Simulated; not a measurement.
# LiAg2In, a composed functional: a self-consistent calculation at fixed positions

Program: an electronic-structure code (development build), plane waves with its own PAW datasets. The cell is a known structure type with other elements put in, at an estimated volume, with no exact symmetry. It was generated, and needn't be a real material.

## Input

Lengths are in Å, energies in eV and positions fractional. Keys for the starting density, mixing and convergence are left out.

```yaml
crystal:
  lattice:
    - [-0.02670941, 3.34854763, 3.38725489]
    - [3.20419313, 0.09820924, 3.26233624]
    - [3.23753248, 3.25696833, 0.06486989]
  atoms:
    - { symbol: Li, position: [0.066866, 0.992493, 0.990422] }
    - { symbol: Ag, position: [0.339906, 0.186358, 0.24823] }
    - { symbol: Ag, position: [0.790772, 0.798707, 0.658273] }
    - { symbol: In, position: [0.467006, 0.573954, 0.542457] }
kpoints:
  mp_grid: { grid: [3, 3, 3], shift: [0, 0, 0] }
magnetization:
  spin_polarized: false
scf:
  occupations: { method: fermi_dirac }
hamiltonian:
  pseudopotentials: { kind: paw }
  xc:
    exchange: hjs_pbesol
    correlation: pbesol
    exx: { coeff: 0.174, omega: 0.225 }
basis:
  ecutwfc: 420
```

## Result

The hybrid ran on the mesh above. Its free energy and density were then corrected to a 5×5×5 mesh, by adding the change that a PBEsol run showed between the two meshes.

- Free energy: -20819.5987 eV per cell, -5204.8997 eV per atom (its zero depends on the PAW datasets)
- Valence electrons: 54
- k-points at the start of the run: 14
- Spin: not polarised

Electrons near each atom are the smooth valence density's integral over a sphere (radii in Å: Li 1.40, Ag 1.40, In 1.40). The spheres may overlap, only waves up to 11 Å⁻¹ are summed, and the values aren't ionic charges.

| Atom | Electrons |
|---|---|
| Li 1 | 2.84 |
| Ag 2 | 18.33 |
| Ag 3 | 18.19 |
| In 4 | 11.83 |

Long-wave Fourier components of the smooth valence density, as the integral over the cell of the density times exp(-iG·r), in electrons:

| h k l | d, Å | Re | Im |
|---|---|---|---|
| 1 0 0 | 3.856 | -11.1 | -0.93 |
| 1 1 1 | 3.814 | -3.38 | 3.70 |
| 0 0 1 | 3.716 | -14.2 | 0.13 |
| 0 1 0 | 3.666 | 4.12 | 4.53 |
| 1 1 0 | 3.288 | -14.9 | 6.57 |
| 1 0 1 | 3.250 | -14.1 | 1.65 |
| 0 1 1 | 3.234 | -17.1 | -14.1 |
| 2 1 1 | 2.381 | 24.5 | -12.1 |
| 1 0 -1 | 2.327 | 21.7 | -11.0 |
| 1 1 2 | 2.296 | 23.5 | -0.34 |
| 1 -1 0 | 2.289 | 21.2 | -4.81 |
| 1 2 1 | 2.284 | 23.5 | -5.52 |
| 0 1 -1 | 2.247 | 22.0 | -4.89 |
| 2 1 0 | 2.020 | -4.30 | -0.29 |

This state isn't known to be the ground state.
